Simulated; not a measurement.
# Na6P2S8, PBE: a self-consistent calculation at fixed positions

Program: an electronic-structure code (development build), plane waves with its own PAW datasets. The cell is disordered. It was generated, and needn't be a real material.

## Input

Lengths are in Å, energies in eV and positions fractional. Keys for the starting density, mixing and convergence are left out.

```yaml
crystal:
  lattice:
    - [7.047622, -1.014979, -1.216816]
    - [1.032928, 5.763072, -1.879079]
    - [2.450647, 0.245839, 8.01874]
  atoms:
    - { symbol: Na, position: [0.546642, 0.08646, 0.374901] }
    - { symbol: Na, position: [0.754595, 0.323221, 0.682549] }
    - { symbol: Na, position: [0.418388, 0.597839, 0.219413] }
    - { symbol: Na, position: [0.109343, 0.913614, 0.079176] }
    - { symbol: Na, position: [0.749108, 0.861096, 0.833928] }
    - { symbol: Na, position: [0.207114, 0.48358, 0.560801] }
    - { symbol: P, position: [0.945266, 0.285716, 0.348606] }
    - { symbol: P, position: [0.844537, 0.58859, 0.061124] }
    - { symbol: S, position: [0.182338, 0.42819, 0.97702] }
    - { symbol: S, position: [0.741422, 0.235058, 0.10925] }
    - { symbol: S, position: [0.067112, 0.108363, 0.797648] }
    - { symbol: S, position: [0.491268, 0.789318, 0.594385] }
    - { symbol: S, position: [0.759266, 0.655272, 0.368129] }
    - { symbol: S, position: [0.056054, 0.828265, 0.408227] }
    - { symbol: S, position: [0.429117, 0.149353, 0.026792] }
    - { symbol: S, position: [0.409405, 0.638215, 0.841751] }
kpoints:
  mp_grid: { grid: [3, 3, 3], shift: [0.5, 0.0, 0.0] }
magnetization:
  spin_polarized: false
scf:
  occupations: { method: fermi_dirac }
  lower_state_search: "off"
hamiltonian:
  pseudopotentials: { kind: paw }
  xc: pbe
basis:
  ecutwfc: 420
```

## Result

- Free energy: -17647.1663 eV per cell, -1102.9479 eV per atom (its zero depends on the PAW datasets)
- Energy extrapolated to zero smearing: -17647.0404 eV per cell
- Valence electrons: 112
- k-points at the start of the run: 14
- Spin: not polarised

Electrons near each atom are the smooth valence density's integral over a sphere (radii in Å: Na 1.40, P 1.39, S 1.32). The spheres may overlap, only waves up to 11 Å⁻¹ are summed, and the values aren't ionic charges.

| Atom | Electrons |
|---|---|
| Na 1 | 8.22 |
| Na 2 | 8.23 |
| Na 3 | 8.26 |
| Na 4 | 8.32 |
| Na 5 | 8.30 |
| Na 6 | 8.23 |
| P 7 | 4.13 |
| P 8 | 4.22 |
| S 9 | 5.11 |
| S 10 | 5.14 |
| S 11 | 5.08 |
| S 12 | 5.14 |
| S 13 | 5.14 |
| S 14 | 5.06 |
| S 15 | 5.16 |
| S 16 | 5.14 |

Long-wave Fourier components of the smooth valence density, as its integral over the cell times exp(-iG·r), in electrons:

| h k l | d, Å | Re | Im |
|---|---|---|---|
| 0 0 1 | 8.108 | 4.26 | -2.98 |
| 1 0 0 | 7.125 | -2.48 | 2.77 |
| 0 1 0 | 5.966 | -2.69 | 3.84 |
| 1 0 1 | 5.774 | 0.07 | -0.01 |
| 0 1 -1 | 5.433 | 4.26 | 0.38 |
| 1 0 -1 | 5.012 | 7.75 | -6.17 |
| 1 1 0 | 4.852 | 7.83 | 4.08 |
| 0 1 1 | 4.355 | 8.54 | 0.13 |
| 1 -1 0 | 4.339 | -3.30 | 9.28 |
| 1 1 -1 | 4.337 | 1.67 | 2.05 |
| 1 -1 1 | 4.304 | -0.94 | -2.75 |
| 0 0 2 | 4.054 | 0.99 | 0.39 |
| 1 1 1 | 4.009 | 8.36 | -5.04 |
| 0 1 -2 | 3.778 | 7.31 | -12.4 |

This state isn't known to be the ground state.
